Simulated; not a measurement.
# W2O4, PBE: a self-consistent calculation at fixed positions

Program: an electronic-structure code (development build), plane waves with its own PAW datasets. The cell is a known structure type with other elements put in, at an estimated volume. It was generated, and needn't be a real material.

## Input

Lengths are in Å, energies in eV and positions fractional. Keys for the starting density, mixing and convergence are left out.

```yaml
crystal:
  lattice:
    - [4.74339586, 0.0, 0.0]
    - [0.0, 4.74339586, 0.0]
    - [0.0, 0.0, 3.11807922]
  atoms:
    - { symbol: W, position: [0.0, 0.0, 0.0], spin: 4.0 }
    - { symbol: W, position: [0.5, 0.5, 0.5], spin: -4.0 }
    - { symbol: O, position: [0.304, 0.304, 0.0] }
    - { symbol: O, position: [0.696, 0.696, 0.0] }
    - { symbol: O, position: [0.804, 0.196, 0.5] }
    - { symbol: O, position: [0.196, 0.804, 0.5] }
kpoints:
  mp_grid: { grid: [4, 4, 6], shift: [0.5, 0.5, 0.0] }
magnetization:
  spin_polarized: true
scf:
  occupations: { method: fermi_dirac, width: 0.0179 }
hamiltonian:
  pseudopotentials: { kind: paw }
  xc: pbe
basis:
  ecutwfc: 420
```

## Result

- Free energy: -23039.2694 eV per cell, -3839.8782 eV per atom (its zero depends on the PAW datasets)
- Energy extrapolated to zero smearing: -23039.2667 eV per cell
- Valence electrons: 52
- k-points at the start of the run: 24
- Spin: collinear
- Total spin moment of the cell: about -1.4 μB

Electrons near each atom are the smooth valence density's integral over a sphere (radii in Å: W 1.40, O 0.95). The spheres may overlap, only waves up to 11 Å⁻¹ are summed, and the values aren't ionic charges. The spin moments are the program's own, from other spheres that don't overlap.

| Atom | Electrons | Spin moment, μB |
|---|---|---|
| W 1 | 12.80 | -0.36 |
| W 2 | 12.80 | -0.36 |
| O 3 | 5.79 | -0.02 |
| O 4 | 5.79 | -0.02 |
| O 5 | 5.79 | -0.01 |
| O 6 | 5.79 | -0.01 |

Long-wave Fourier components of the smooth valence density, as its integral over the cell times exp(-iG·r), in electrons:

| h k l | d, Å | Re | Im |
|---|---|---|---|
| 1 1 0 | 3.354 | 18.2 | 0.00 |
| 1 -1 0 | 3.354 | 18.2 | 0.00 |
| 0 1 1 | 2.606 | 6.91 | 0.00 |
| 0 1 -1 | 2.606 | 6.91 | 0.00 |
| 1 0 1 | 2.606 | 6.91 | 0.00 |
| 1 0 -1 | 2.606 | 6.91 | 0.00 |
| 0 2 0 | 2.372 | -0.77 | 0.00 |
| 2 0 0 | 2.372 | -0.77 | 0.00 |
| 1 1 1 | 2.284 | -12.6 | 0.00 |
| 1 1 -1 | 2.284 | -12.6 | 0.00 |
| 1 -1 1 | 2.284 | 12.6 | 0.00 |
| 1 -1 -1 | 2.284 | 12.6 | 0.00 |
| 1 2 0 | 2.121 | 7.77 | 0.00 |
| 1 -2 0 | 2.121 | -7.77 | 0.00 |

This state isn't known to be the ground state.
